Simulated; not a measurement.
# NaSe2Bi, PBE: a self-consistent calculation at fixed positions

Program: an electronic-structure code (development build), plane waves with its own PAW datasets. The cell is a known structure type with other elements put in, at an estimated volume. It was generated, and needn't be a real material.

## Input

Lengths are in Å, energies in eV and positions fractional. Keys for the starting density, mixing and convergence are left out.

```yaml
crystal:
  lattice:
    - [4.101068, 0.0, 0.0]
    - [-2.050534, 3.551636, 0.0]
    - [-2.050534, 1.183879, 7.189599]
  atoms:
    - { symbol: Na, position: [0.5, 0.5, 0.5] }
    - { symbol: Se, position: [0.26, 0.74, 0.78] }
    - { symbol: Se, position: [0.74, 0.26, 0.22] }
    - { symbol: Bi, position: [0.0, 0.0, 0.0] }
kpoints:
  mp_grid: { grid: [5, 5, 3], shift: [0.5, 0.5, 0.0] }
magnetization:
  spin_polarized: false
scf:
  occupations: { method: cold, width: 0.0324 }
  lower_state_search: "off"
hamiltonian:
  pseudopotentials: { kind: paw }
  xc: pbe
basis:
  ecutwfc: 420
```

## Result

- Free energy: -24823.8377 eV per cell, -6205.9594 eV per atom (its zero depends on the PAW datasets)
- Energy extrapolated to zero smearing: -24823.8377 eV per cell
- Valence electrons: 56
- k-points at the start of the run: 24
- Spin: not polarised

Electrons near each atom are the smooth valence density's integral over a sphere (radii in Å: Na 1.40, Se 1.40, Bi 1.40). The spheres may overlap, only waves up to 11 Å⁻¹ are summed, and the values aren't ionic charges.

| Atom | Electrons |
|---|---|
| Na 1 | 8.22 |
| Se 2 | 15.03 |
| Se 3 | 15.03 |
| Bi 4 | 12.69 |

Long-wave Fourier components of the smooth valence density, as the integral over the cell of the density times exp(-iG·r), in electrons:

| h k l | d, Å | Re | Im |
|---|---|---|---|
| 0 0 1 | 7.190 | 10.3 | 0.00 |
| 0 0 2 | 3.595 | -6.23 | 0.00 |
| 0 1 0 | 3.504 | 0.55 | 0.00 |
| 1 -1 -1 | 3.504 | 0.54 | 0.00 |
| 1 0 0 | 3.504 | 0.55 | 0.00 |
| 0 1 1 | 3.373 | -7.55 | 0.00 |
| 1 -1 0 | 3.373 | -7.55 | 0.00 |
| 1 0 -1 | 3.373 | -7.55 | 0.00 |
| 0 1 -1 | 2.966 | 35.3 | 0.00 |
| 1 -1 -2 | 2.966 | 35.3 | 0.00 |
| 1 0 1 | 2.966 | 35.3 | 0.00 |
| 0 1 2 | 2.742 | -5.61 | 0.00 |
| 1 -1 1 | 2.742 | -5.61 | 0.00 |
| 1 0 -2 | 2.742 | -5.61 | 0.00 |

This state isn't known to be the ground state.
